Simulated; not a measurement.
# Y2S6Ag2Ba2, PBE: a self-consistent calculation at fixed positions

Program: an electronic-structure code (development build), plane waves with its own PAW datasets. The cell is a known structure type with other elements put in, then strained and with its atoms displaced. It was generated, and needn't be a real material.

## Input

Lengths are in Å, energies in eV and positions fractional. Keys for the starting density, mixing and convergence are left out.

```yaml
crystal:
  lattice:
    - [4.167102, -0.066665, 0.034979]
    - [2.193873, -6.931089, -0.219553]
    - [-0.087764, -0.359399, -10.245668]
  atoms:
    - { symbol: "Y", position: [0.995009, 0.00017, 0.017336] }
    - { symbol: "Y", position: [0.996386, 0.014707, 0.497194] }
    - { symbol: S, position: [0.654774, 0.73649, 0.964861] }
    - { symbol: S, position: [0.402087, 0.252451, 0.438614] }
    - { symbol: S, position: [0.349178, 0.291981, 0.045054] }
    - { symbol: S, position: [0.646669, 0.693126, 0.551948] }
    - { symbol: Ag, position: [0.54352, 0.927811, 0.766275] }
    - { symbol: Ag, position: [0.444777, 0.019414, 0.243784] }
    - { symbol: S, position: [0.083705, 0.824529, 0.240094] }
    - { symbol: S, position: [0.894651, 0.172918, 0.755564] }
    - { symbol: Ba, position: [0.178316, 0.523397, 0.723866] }
    - { symbol: Ba, position: [0.757398, 0.50071, 0.27545] }
kpoints:
  mp_grid: { grid: [5, 3, 2], shift: [0.0, 0.5, 0.5] }
magnetization:
  spin_polarized: false
scf:
  occupations: { method: fermi_dirac }
  lower_state_search: "off"
hamiltonian:
  pseudopotentials: { kind: paw }
  xc: pbe
basis:
  ecutwfc: 420
```

## Result

- Free energy: -40207.8034 eV per cell, -3350.6503 eV per atom (its zero depends on the PAW datasets)
- Energy extrapolated to zero smearing: -40207.8025 eV per cell
- Valence electrons: 116
- k-points at the start of the run: 15
- Spin: not polarised

Electrons near each atom are the smooth valence density's integral over a sphere (radii in Å: Y 1.40, S 1.32, Ag 1.40, Ba 1.40). The spheres may overlap, only waves up to 11 Å⁻¹ are summed, and the values aren't ionic charges.

| Atom | Electrons |
|---|---|
| Y 1 | 8.85 |
| Y 2 | 8.75 |
| S 3 | 5.37 |
| S 4 | 5.41 |
| S 5 | 5.23 |
| S 6 | 5.35 |
| Ag 7 | 18.13 |
| Ag 8 | 18.18 |
| S 9 | 5.52 |
| S 10 | 5.31 |
| Ba 11 | 7.41 |
| Ba 12 | 7.37 |

Long-wave Fourier components of the smooth valence density, as its integral over the cell times exp(-iG·r), in electrons:

| h k l | d, Å | Re | Im |
|---|---|---|---|
| 0 0 1 | 10.226 | 0.68 | -1.96 |
| 0 1 0 | 6.882 | 36.6 | 5.69 |
| 0 1 1 | 5.904 | -2.60 | -1.06 |
| 0 1 -1 | 5.534 | 12.0 | 4.50 |
| 0 0 2 | 5.113 | -22.7 | 0.10 |
| 0 1 2 | 4.249 | -9.44 | -4.16 |
| 1 1 0 | 4.023 | -20.4 | -5.50 |
| 0 1 -2 | 3.974 | -11.0 | -6.94 |
| 1 0 0 | 3.951 | -15.8 | 1.19 |
| 1 1 1 | 3.747 | -5.60 | -0.68 |
| 1 1 -1 | 3.741 | 0.35 | 2.60 |
| 1 0 -1 | 3.733 | 5.89 | -1.62 |
| 1 0 1 | 3.639 | -8.27 | 0.45 |
| 0 2 0 | 3.441 | 26.4 | 4.08 |

This state isn't known to be the ground state.
